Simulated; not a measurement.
# Nb4O12K4, PBE +U: a self-consistent calculation at fixed positions

Program: an electronic-structure code (development build), plane waves with its own PAW datasets. The cell is a crystal's, with a point defect. It was generated, and needn't be a real material.

## Input

Lengths are in Å, energies in eV and positions fractional. Keys for the starting density, mixing and convergence are left out.

```yaml
crystal:
  lattice:
    - [4.06006433, 4.06006433, 0.0]
    - [-4.06006433, 4.06006433, 0.0]
    - [0.0, 0.0, 8.12012866]
  atoms:
    - { symbol: Nb, position: [0.0, 0.0, 0.0], spin: 1.0 }
    - { symbol: Nb, position: [0.0, 0.0, 0.5] }
    - { symbol: Nb, position: [0.5, 0.5, 0.0] }
    - { symbol: Nb, position: [0.5, 0.5, 0.5] }
    - { symbol: O, position: [0.259950232, 0.740049768, 0.0] }
    - { symbol: O, position: [0.25, 0.75, 0.5] }
    - { symbol: O, position: [0.740049768, 0.259950232, 0.0] }
    - { symbol: O, position: [0.75, 0.25, 0.5] }
    - { symbol: O, position: [0.259950232, 0.259950232, 0.0] }
    - { symbol: O, position: [0.25, 0.25, 0.5] }
    - { symbol: O, position: [0.740049768, 0.740049768, 0.0] }
    - { symbol: O, position: [0.75, 0.75, 0.5] }
    - { symbol: O, position: [0.0, 0.0, 0.259950232] }
    - { symbol: O, position: [0.0, 0.0, 0.740049768] }
    - { symbol: O, position: [0.5, 0.5, 0.25] }
    - { symbol: O, position: [0.5, 0.5, 0.75] }
    - { symbol: K, position: [0.5, 0.0, 0.25] }
    - { symbol: K, position: [0.5, 0.0, 0.75] }
    - { symbol: K, position: [0.0, 0.5, 0.25] }
    - { symbol: K, position: [0.0, 0.5, 0.75] }
kpoints:
  mp_grid: { grid: [3, 3, 3], shift: [0.5, 0.5, 0.5] }
magnetization:
  spin_polarized: true
scf:
  occupations: { method: fermi_dirac }
hamiltonian:
  pseudopotentials: { kind: paw }
  xc: pbe
  hubbard:
    projectors: all-electron-ortho-atomic
    sites: [{ species: Nb, l: d, u_eff: 5.37 }]
basis:
  ecutwfc: 420
total_charge: -1
```

## Result

- Free energy: -31157.1470 eV per cell, -1557.8573 eV per atom (its zero depends on the PAW datasets)
- Energy extrapolated to zero smearing: -31157.1466 eV per cell
- Valence electrons: 161
- k-points at the start of the run: 14 (the crystal's symmetry wasn't imposed)
- Spin: collinear
- Total spin moment of the cell: about 1.0 μB

Electrons near each atom are the smooth valence density's integral over a sphere (radii in Å: Nb 1.40, O 0.95, K 1.40). The spheres may overlap, only waves up to 11 Å⁻¹ are summed, and the values aren't ionic charges. The spin moments are the program's own, from other spheres that don't overlap.

| Atom | Electrons | Spin moment, μB |
|---|---|---|
| Nb 1 | 11.34 | 0.51 |
| Nb 2 | 11.86 | 0.04 |
| Nb 3 | 12.07 | 0.03 |
| Nb 4 | 11.64 | 0.02 |
| O 5 | 5.78 | -0.01 |
| O 6 | 5.77 | -0.01 |
| O 7 | 5.78 | -0.01 |
| O 8 | 5.77 | -0.01 |
| O 9 | 5.78 | -0.01 |
| O 10 | 5.77 | -0.01 |
| O 11 | 5.78 | -0.01 |
| O 12 | 5.77 | -0.01 |
| O 13 | 5.77 | -0.02 |
| O 14 | 5.77 | -0.02 |
| O 15 | 5.77 | -0.01 |
| O 16 | 5.77 | -0.01 |
| K 17 | 7.93 | 0.00 |
| K 18 | 7.93 | 0.00 |
| K 19 | 7.92 | 0.00 |
| K 20 | 7.92 | 0.00 |

Long-wave Fourier components of the smooth valence density, as its integral over the cell times exp(-iG·r), in electrons:

| h k l | d, Å | Re | Im |
|---|---|---|---|
| 0 0 1 | 8.120 | -0.67 | 0.00 |
| 0 1 0 | 5.742 | -1.42 | 0.00 |
| 1 0 0 | 5.742 | -1.36 | 0.00 |
| 0 1 1 | 4.688 | -2.06 | 0.00 |
| 0 1 -1 | 4.688 | -2.06 | 0.00 |
| 1 0 1 | 4.688 | -2.02 | 0.00 |
| 1 0 -1 | 4.688 | -2.02 | 0.00 |
| 0 0 2 | 4.060 | 29.7 | 0.00 |
| 1 1 0 | 4.060 | 29.8 | 0.00 |
| 1 -1 0 | 4.060 | 29.8 | 0.00 |
| 1 1 1 | 3.631 | -0.49 | 0.00 |
| 1 1 -1 | 3.631 | -0.49 | 0.00 |
| 1 -1 1 | 3.631 | -0.49 | 0.00 |
| 1 -1 -1 | 3.631 | -0.49 | 0.00 |

This state isn't known to be the ground state.
